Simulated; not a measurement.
# F2C8Br4Cu2, r2SCAN: a self-consistent calculation at fixed positions

Program: an electronic-structure code (development build), plane waves with its own PAW datasets. The cell is a known structure type with other elements put in, then strained and with its atoms displaced. It was generated, and needn't be a real material.

## Input

Lengths are in Å, energies in eV and positions fractional. Keys for the starting density, mixing and convergence are left out.

```yaml
crystal:
  lattice:
    - [0.034601, 6.627831, 0.033262]
    - [6.770742, -3.278381, -0.002322]
    - [-2.008775, 3.263807, -8.077109]
  atoms:
    - { symbol: F, position: [0.867948, 0.864471, 0.119332] }
    - { symbol: F, position: [0.120602, 0.132034, 0.880748] }
    - { symbol: C, position: [0.864583, 9.1e-05, 0.290522] }
    - { symbol: C, position: [0.155306, 0.001632, 0.702021] }
    - { symbol: C, position: [0.759609, 0.655248, 0.132666] }
    - { symbol: C, position: [0.239027, 0.34373, 0.869341] }
    - { symbol: C, position: [0.755387, 0.90048, 0.01576] }
    - { symbol: C, position: [0.871885, 0.10409, 0.979813] }
    - { symbol: C, position: [0.24586, 0.097829, 0.977872] }
    - { symbol: C, position: [0.111901, 0.897063, 0.021374] }
    - { symbol: Br, position: [0.147802, 0.624474, 0.327317] }
    - { symbol: Br, position: [0.843284, 0.368682, 0.670032] }
    - { symbol: Cu, position: [0.243952, 0.495017, 0.503624] }
    - { symbol: Cu, position: [0.737095, 0.501513, 0.495999] }
    - { symbol: Br, position: [0.454351, 0.244703, 0.337658] }
    - { symbol: Br, position: [0.547507, 0.74764, 0.658524] }
kpoints:
  mp_grid: { grid: [3, 3, 3], shift: [0.5, 0.0, 0.0] }
magnetization:
  spin_polarized: false
scf:
  occupations: { method: fermi_dirac }
  lower_state_search: "off"
hamiltonian:
  pseudopotentials: { kind: paw }
  xc: r2scan
basis:
  ecutwfc: 500
```

## Result

- Free energy: -28011.6885 eV per cell, -1750.7305 eV per atom (its zero depends on the PAW datasets)
- Energy extrapolated to zero smearing: -28011.4079 eV per cell
- Valence electrons: 112
- k-points at the start of the run: 14
- Spin: not polarised

Electrons near each atom are the smooth valence density's integral over a sphere (radii in Å: F 0.96, C 1.06, Br 1.40, Cu 1.40). The spheres may overlap, only waves up to 11 Å⁻¹ are summed, and the values aren't ionic charges.

| Atom | Electrons |
|---|---|
| F 1 | 7.13 |
| F 2 | 7.08 |
| C 3 | 3.29 |
| C 4 | 3.20 |
| C 5 | 3.38 |
| C 6 | 3.35 |
| C 7 | 3.83 |
| C 8 | 3.83 |
| C 9 | 3.77 |
| C 10 | 3.88 |
| Br 11 | 6.03 |
| Br 12 | 6.03 |
| Cu 13 | 18.22 |
| Cu 14 | 18.27 |
| Br 15 | 6.02 |
| Br 16 | 6.03 |

Long-wave Fourier components of the smooth valence density, as its integral over the cell times exp(-iG·r), in electrons:

| h k l | d, Å | Re | Im |
|---|---|---|---|
| 0 0 1 | 8.089 | -21.6 | -0.13 |
| 0 1 0 | 6.581 | -20.5 | -0.50 |
| 0 1 -1 | 5.855 | 41.8 | 0.33 |
| 1 0 0 | 5.803 | 13.2 | 0.53 |
| 1 -1 1 | 5.733 | 11.7 | 0.32 |
| 1 -1 0 | 5.372 | 20.1 | 0.01 |
| 1 0 1 | 5.371 | 19.9 | 0.21 |
| 0 1 1 | 4.585 | 56.4 | 0.58 |
| 1 0 -1 | 4.253 | 5.92 | 0.67 |
| 1 -1 2 | 4.197 | 8.20 | 0.46 |
| 0 0 2 | 4.045 | 30.6 | -0.08 |
| 0 1 -2 | 3.898 | -40.5 | -0.28 |
| 1 -1 -1 | 3.795 | 20.2 | 0.41 |
| 1 0 2 | 3.774 | 18.7 | 0.65 |

This state isn't known to be the ground state.
